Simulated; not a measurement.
# P2Ni2Nb8, a composed functional +U: a self-consistent calculation at fixed positions

Program: an electronic-structure code (development build), plane waves with its own PAW datasets. The cell is a known structure type with other elements put in, at an estimated volume. It was generated, and needn't be a real material.

## Input

Lengths are in Å, energies in eV and positions fractional. Keys for the starting density, mixing and convergence are left out.

```yaml
crystal:
  lattice:
    - [6.056941, 0.0, 0.0]
    - [0.0, 6.056941, 0.0]
    - [0.0, 0.0, 4.946139]
  atoms:
    - { symbol: P, position: [0.5, 0.5, 0.25] }
    - { symbol: P, position: [0.5, 0.5, 0.75] }
    - { symbol: Ni, position: [0.0, 0.0, 0.25] }
    - { symbol: Ni, position: [0.0, 0.0, 0.75] }
    - { symbol: Nb, position: [0.162, 0.662, 0.0] }
    - { symbol: Nb, position: [0.338, 0.162, 0.0] }
    - { symbol: Nb, position: [0.838, 0.338, 0.0] }
    - { symbol: Nb, position: [0.662, 0.838, 0.0] }
    - { symbol: Nb, position: [0.162, 0.338, 0.5] }
    - { symbol: Nb, position: [0.338, 0.838, 0.5] }
    - { symbol: Nb, position: [0.838, 0.662, 0.5] }
    - { symbol: Nb, position: [0.662, 0.162, 0.5] }
kpoints:
  mp_grid: { grid: [3, 3, 4], shift: [0.0, 0.0, 0.0] }
magnetization:
  spin_polarized: false
scf:
  occupations: { method: methfessel_paxton, width: 0.0998 }
  lower_state_search: "off"
hamiltonian:
  pseudopotentials: { kind: paw }
  xc: { exchange: slater, correlation: none }
  hubbard:
    projectors: all-electron-ortho-atomic
    sites:
      - { species: Nb, l: d, u_eff: 3.53 }
      - { species: Ni, l: d, u_eff: 4.89 }
total_charge: 2
basis:
  ecutwfc: 420
```

## Result

- Free energy: -47520.6364 eV per cell, -3960.0530 eV per atom (its zero depends on the PAW datasets)
- Energy extrapolated to zero smearing: -47520.6342 eV per cell
- Valence electrons: 148
- k-points at the start of the run: 9
- Spin: not polarised

Electrons near each atom are the smooth valence density's integral over a sphere (radii in Å: P 1.39, Ni 1.38, Nb 1.40). The spheres may overlap, only waves up to 11 Å⁻¹ are summed, and the values aren't ionic charges.

| Atom | Electrons |
|---|---|
| P 1 | 5.24 |
| P 2 | 5.24 |
| Ni 3 | 18.30 |
| Ni 4 | 18.30 |
| Nb 5 | 11.37 |
| Nb 6 | 11.37 |
| Nb 7 | 11.37 |
| Nb 8 | 11.37 |
| Nb 9 | 11.37 |
| Nb 10 | 11.37 |
| Nb 11 | 11.37 |
| Nb 12 | 11.37 |

Eigenvalues of the Hubbard occupation matrices (for one spin):

- Ni 3 3d: 0.81 0.88 0.89 0.91 0.91
- Ni 4 3d: 0.81 0.88 0.89 0.91 0.91
- Nb 5 4d: 0.38 0.38 0.41 0.47 0.47
- Nb 6 4d: 0.38 0.38 0.41 0.47 0.47
- Nb 7 4d: 0.38 0.38 0.41 0.47 0.47
- Nb 8 4d: 0.38 0.38 0.41 0.47 0.47
- Nb 9 4d: 0.38 0.38 0.41 0.47 0.47
- Nb 10 4d: 0.38 0.38 0.41 0.47 0.47
- Nb 11 4d: 0.38 0.38 0.41 0.47 0.47
- Nb 12 4d: 0.38 0.38 0.41 0.47 0.47

Long-wave Fourier components of the smooth valence density, as its integral over the cell times exp(-iG·r), in electrons:

| h k l | d, Å | Re | Im |
|---|---|---|---|
| 0 1 0 | 6.057 | 25.7 | 0.00 |
| 1 0 0 | 6.057 | 25.7 | 0.00 |
| 1 1 0 | 4.283 | 16.9 | 0.00 |
| 1 -1 0 | 4.283 | 16.9 | 0.00 |
| 0 2 0 | 3.029 | 6.49 | 0.00 |
| 2 0 0 | 3.029 | 6.49 | 0.00 |
| 1 2 0 | 2.709 | 23.2 | 0.00 |
| 1 -2 0 | 2.709 | 23.2 | 0.00 |
| 2 1 0 | 2.709 | 23.2 | 0.00 |
| 2 -1 0 | 2.709 | 23.2 | 0.00 |
| 0 0 2 | 2.473 | 15.0 | 0.00 |
| 1 2 1 | 2.376 | -29.8 | 0.00 |
| 1 2 -1 | 2.376 | -29.8 | 0.00 |
| 1 -2 1 | 2.376 | 29.8 | 0.00 |

This state isn't known to be the ground state.
